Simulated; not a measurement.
# F6MoNa, r2SCAN: a self-consistent calculation at fixed positions

Program: an electronic-structure code (development build), plane waves with its own PAW datasets. The cell matches entry 1535938 of the Crystallography Open Database, at 1.015 times its volume per atom.

## Input

Lengths are in Å, energies in eV and positions fractional. Keys for the starting density, mixing and convergence are left out.

```yaml
crystal:
  lattice:
    - [0.0, 4.11713839, 4.11713839]
    - [4.11713839, 0.0, 4.11713839]
    - [4.11713839, 4.11713839, 0.0]
  atoms:
    - { symbol: F, position: [0.788, 0.212, 0.212] }
    - { symbol: F, position: [0.212, 0.788, 0.212] }
    - { symbol: F, position: [0.212, 0.788, 0.788] }
    - { symbol: F, position: [0.788, 0.212, 0.788] }
    - { symbol: F, position: [0.212, 0.212, 0.788] }
    - { symbol: F, position: [0.788, 0.788, 0.212] }
    - { symbol: Mo, position: [0.0, 0.0, 0.0] }
    - { symbol: Na, position: [0.5, 0.5, 0.5] }
kpoints:
  mp_grid: { grid: [4, 4, 4], shift: [0.0, 0.0, 0.0] }
magnetization:
  spin_polarized: false
scf:
  occupations: { method: fermi_dirac }
  lower_state_search: "off"
hamiltonian:
  pseudopotentials: { kind: paw }
  xc: r2scan
basis:
  ecutwfc: 500
```

## Result

- Free energy: -11317.4457 eV per cell, -1414.6807 eV per atom (its zero depends on the PAW datasets)
- Energy extrapolated to zero smearing: -11317.3175 eV per cell
- Valence electrons: 65
- k-points at the start of the run: 8
- Spin: not polarised

Electrons near each atom are the smooth valence density's integral over a sphere (radii in Å: F 0.96, Mo 1.40, Na 1.40). The spheres may overlap, only waves up to 11 Å⁻¹ are summed, and the values aren't ionic charges.

| Atom | Electrons |
|---|---|
| F 1 | 6.88 |
| F 2 | 6.88 |
| F 3 | 6.88 |
| F 4 | 6.88 |
| F 5 | 6.88 |
| F 6 | 6.88 |
| Mo 7 | 15.98 |
| Na 8 | 8.24 |

Long-wave Fourier components of the smooth valence density, as its integral over the cell times exp(-iG·r), in electrons:

| h k l | d, Å | Re | Im |
|---|---|---|---|
| 0 0 1 | 4.754 | 11.8 | 0.00 |
| 0 1 0 | 4.754 | 11.8 | 0.00 |
| 1 0 0 | 4.754 | 11.8 | 0.00 |
| 1 1 1 | 4.754 | 11.8 | 0.00 |
| 0 1 1 | 4.117 | 30.7 | 0.00 |
| 1 0 1 | 4.117 | 30.7 | 0.00 |
| 1 1 0 | 4.117 | 30.7 | 0.00 |
| 0 1 -1 | 2.911 | 5.45 | 0.00 |
| 1 0 -1 | 2.911 | 5.45 | 0.00 |
| 1 1 2 | 2.911 | 5.45 | 0.00 |
| 1 2 1 | 2.911 | 5.45 | 0.00 |
| 1 -1 0 | 2.911 | 5.45 | 0.00 |
| 2 1 1 | 2.911 | 5.45 | 0.00 |
| 0 1 2 | 2.483 | -1.82 | 0.00 |

This state isn't known to be the ground state.
